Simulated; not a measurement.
# O6Ba2MoCo, a composed functional +U: a self-consistent calculation at fixed positions

Program: an electronic-structure code (development build), plane waves with its own PAW datasets. The cell is strained, with displaced atoms. It was generated, and needn't be a real material.

## Input

Lengths are in Å, energies in eV and positions fractional. Keys for the starting density, mixing and convergence are left out.

```yaml
crystal:
  lattice:
    - [-0.088746, 4.105459, 4.08668]
    - [3.955621, -0.029373, 4.027307]
    - [3.982065, 4.07253, -0.055816]
  atoms:
    - { symbol: O, position: [0.732808, 0.262253, 0.268965] }
    - { symbol: O, position: [0.26425, 0.740559, 0.274245] }
    - { symbol: O, position: [0.274958, 0.739965, 0.72409] }
    - { symbol: O, position: [0.754028, 0.239081, 0.745137] }
    - { symbol: O, position: [0.266586, 0.267574, 0.726477] }
    - { symbol: O, position: [0.740296, 0.743175, 0.274889] }
    - { symbol: Ba, position: [0.252243, 0.248963, 0.258856] }
    - { symbol: Ba, position: [0.737649, 0.774527, 0.731339] }
    - { symbol: Mo, position: [0.50911, 0.487557, 0.498802] }
    - { symbol: Co, position: [0.003033, 0.002574, 0.987735] }
kpoints:
  mp_grid: { grid: [4, 4, 4], shift: [0.0, 0.5, 0.0] }
magnetization:
  spin_polarized: false
scf:
  occupations: { method: cold, width: 0.0116 }
  lower_state_search: "off"
hamiltonian:
  pseudopotentials: { kind: paw }
  xc: { exchange: pbe, correlation: pbe }
  hubbard:
    projectors: all-electron-ortho-atomic
    sites: [{ species: Co, l: d, u_eff: 6.12 }]
basis:
  ecutwfc: 420
```

## Result

- Free energy: -25388.8234 eV per cell, -2538.8823 eV per atom (its zero depends on the PAW datasets)
- Energy extrapolated to zero smearing: -25388.8234 eV per cell
- Valence electrons: 87
- k-points at the start of the run: 32
- Spin: not polarised

Electrons near each atom are the smooth valence density's integral over a sphere (radii in Å: O 0.95, Ba 1.40, Mo 1.40, Co 1.39). The spheres may overlap, only waves up to 11 Å⁻¹ are summed, and the values aren't ionic charges.

| Atom | Electrons |
|---|---|
| O 1 | 5.75 |
| O 2 | 5.69 |
| O 3 | 5.71 |
| O 4 | 5.69 |
| O 5 | 5.71 |
| O 6 | 5.67 |
| Ba 7 | 7.40 |
| Ba 8 | 7.41 |
| Mo 9 | 13.78 |
| Co 10 | 16.44 |

Eigenvalues of the Hubbard occupation matrices (for one spin):

- Co 10 3d: 0.15 0.63 0.99 0.99 0.99

Long-wave Fourier components of the smooth valence density, as its integral over the cell times exp(-iG·r), in electrons:

| h k l | d, Å | Re | Im |
|---|---|---|---|
| 1 0 0 | 4.766 | 1.01 | 0.38 |
| 0 0 1 | 4.715 | -1.01 | 1.08 |
| 0 1 0 | 4.673 | 3.77 | -1.01 |
| 1 1 1 | 4.628 | 2.63 | 0.47 |
| 1 0 1 | 4.103 | 23.6 | 0.60 |
| 1 1 0 | 4.084 | 23.5 | 0.47 |
| 0 1 1 | 4.012 | 23.5 | 1.62 |
| 1 0 -1 | 2.903 | 17.6 | -1.07 |
| 2 1 1 | 2.895 | 17.2 | 1.61 |
| 0 1 -1 | 2.894 | 17.2 | -2.40 |
| 1 -1 0 | 2.891 | 17.2 | 1.00 |
| 1 1 2 | 2.847 | 17.0 | 2.18 |
| 1 2 1 | 2.822 | 16.6 | 1.58 |
| 2 0 1 | 2.486 | 6.23 | 0.96 |

This state isn't known to be the ground state.
